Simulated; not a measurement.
# Co2Cl4, PBE +U: a self-consistent calculation at fixed positions

Program: an electronic-structure code (development build), plane waves with its own PAW datasets. The cell is a known structure type with other elements put in, at an estimated volume. It was generated, and needn't be a real material.

## Input

Lengths are in Å, energies in eV and positions fractional. Keys for the starting density, mixing and convergence are left out.

```yaml
crystal:
  lattice:
    - [5.86272579, 0.0, 0.0]
    - [0.0, 5.86272579, 0.0]
    - [0.0, 0.0, 3.85387263]
  atoms:
    - { symbol: Co, position: [0.0, 0.0, 0.0], spin: 3.0 }
    - { symbol: Co, position: [0.5, 0.5, 0.5], spin: -3.0 }
    - { symbol: Cl, position: [0.304, 0.304, 0.0] }
    - { symbol: Cl, position: [0.696, 0.696, 0.0] }
    - { symbol: Cl, position: [0.804, 0.196, 0.5] }
    - { symbol: Cl, position: [0.196, 0.804, 0.5] }
kpoints:
  mp_grid: { grid: [3, 3, 5], shift: [0.5, 0.5, 0.5] }
magnetization:
  spin_polarized: true
scf:
  occupations: { method: fermi_dirac }
hamiltonian:
  pseudopotentials: { kind: paw }
  xc: pbe
  hubbard:
    projectors: all-electron-ortho-atomic
    sites: [{ species: Co, l: d, u_eff: 4.14 }]
basis:
  ecutwfc: 420
```

## Result

- Free energy: -14571.7703 eV per cell, -2428.6284 eV per atom (its zero depends on the PAW datasets)
- Energy extrapolated to zero smearing: -14571.7703 eV per cell
- Valence electrons: 62
- k-points at the start of the run: 12
- Spin: collinear
- Total spin moment of the cell: about 0.0 μB

Electrons near each atom are the smooth valence density's integral over a sphere (radii in Å: Co 1.39, Cl 1.28). The spheres may overlap, only waves up to 11 Å⁻¹ are summed, and the values aren't ionic charges. The spin moments are the program's own, from other spheres that don't overlap.

| Atom | Electrons | Spin moment, μB |
|---|---|---|
| Co 1 | 15.85 | 2.68 |
| Co 2 | 15.85 | -2.68 |
| Cl 3 | 6.24 | -0.02 |
| Cl 4 | 6.24 | -0.02 |
| Cl 5 | 6.24 | 0.02 |
| Cl 6 | 6.24 | 0.02 |

Long-wave Fourier components of the smooth valence density, as its integral over the cell times exp(-iG·r), in electrons:

| h k l | d, Å | Re | Im |
|---|---|---|---|
| 1 1 0 | 4.146 | 30.1 | 0.00 |
| 1 -1 0 | 4.146 | 30.1 | 0.00 |
| 0 1 1 | 3.220 | 20.4 | 0.00 |
| 0 1 -1 | 3.220 | 20.4 | 0.00 |
| 1 0 1 | 3.220 | 20.4 | 0.00 |
| 1 0 -1 | 3.220 | 20.4 | 0.00 |
| 0 2 0 | 2.931 | 14.0 | 0.00 |
| 2 0 0 | 2.931 | 14.0 | 0.00 |
| 1 1 1 | 2.823 | -11.4 | 0.00 |
| 1 1 -1 | 2.823 | -11.4 | 0.00 |
| 1 -1 1 | 2.823 | 11.4 | 0.00 |
| 1 -1 -1 | 2.823 | 11.4 | 0.00 |
| 1 2 0 | 2.622 | 6.69 | 0.00 |
| 1 -2 0 | 2.622 | -6.69 | 0.00 |

This state isn't known to be the ground state.
